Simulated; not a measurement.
# AgSe2, revPBE0: a self-consistent calculation at fixed positions

Program: an electronic-structure code (development build), plane waves with its own PAW datasets. The system is an isolated atom, molecule or cluster in a periodic box.

## Input

Lengths are in Å, energies in eV and positions fractional. Keys for the starting density, mixing and convergence are left out.

```yaml
crystal:
  lattice:
    - [13.659979, 0.0, 0.0]
    - [0.0, 13.20986, 0.0]
    - [0.0, 0.0, 12.250728]
  atoms:
    - { symbol: Ag, position: [0.428426815, 0.593154011, 0.438698704] }
    - { symbol: Se, position: [0.39343973, 0.406845989, 0.553591601] }
    - { symbol: Se, position: [0.60656027, 0.589624317, 0.561301296] }
kpoints:
  mp_grid: { grid: [1, 1, 1], shift: [0, 0, 0] }
magnetization:
  spin_polarized: false
scf:
  occupations: { method: fermi_dirac }
hamiltonian:
  pseudopotentials: { kind: paw }
  xc: revpbe0
total_charge: 1
basis:
  ecutwfc: 420
```

## Result

- Free energy: -18532.4839 eV per cell, -6177.4946 eV per atom (its zero depends on the PAW datasets)
- Valence electrons: 50
- k-points at the start of the run: 1
- Spin: not polarised

Electrons near each atom are the smooth valence density's integral over a sphere (radii in Å: Ag 1.40, Se 1.40). The spheres may overlap, only waves up to 11 Å⁻¹ are summed, and the values aren't ionic charges.

| Atom | Electrons |
|---|---|
| Ag 1 | 17.70 |
| Se 2 | 14.36 |
| Se 3 | 14.36 |

Long-wave Fourier components of the smooth valence density, as its integral over the cell times exp(-iG·r), in electrons:

| h k l | d, Å | Re | Im |
|---|---|---|---|
| 1 0 0 | 13.660 | -40.6 | -7.84 |
| 0 1 0 | 13.210 | -41.0 | 9.67 |
| 0 0 1 | 12.251 | -45.4 | 4.09 |
| 1 1 0 | 9.496 | 27.4 | -2.27 |
| 1 -1 0 | 9.496 | 39.1 | 14.9 |
| 1 0 1 | 9.120 | 33.6 | 4.89 |
| 1 0 -1 | 9.120 | 40.2 | 9.67 |
| 0 1 1 | 8.982 | 40.6 | -12.0 |
| 0 1 -1 | 8.982 | 33.9 | -5.26 |
| 1 1 1 | 7.505 | -25.2 | -1.13 |
| 1 1 -1 | 7.505 | -24.6 | 4.78 |
| 1 -1 1 | 7.505 | -29.8 | -6.68 |
| 1 -1 -1 | 7.505 | -41.3 | -20.5 |
| 2 0 0 | 6.830 | 17.5 | 13.3 |

This state isn't known to be the ground state.
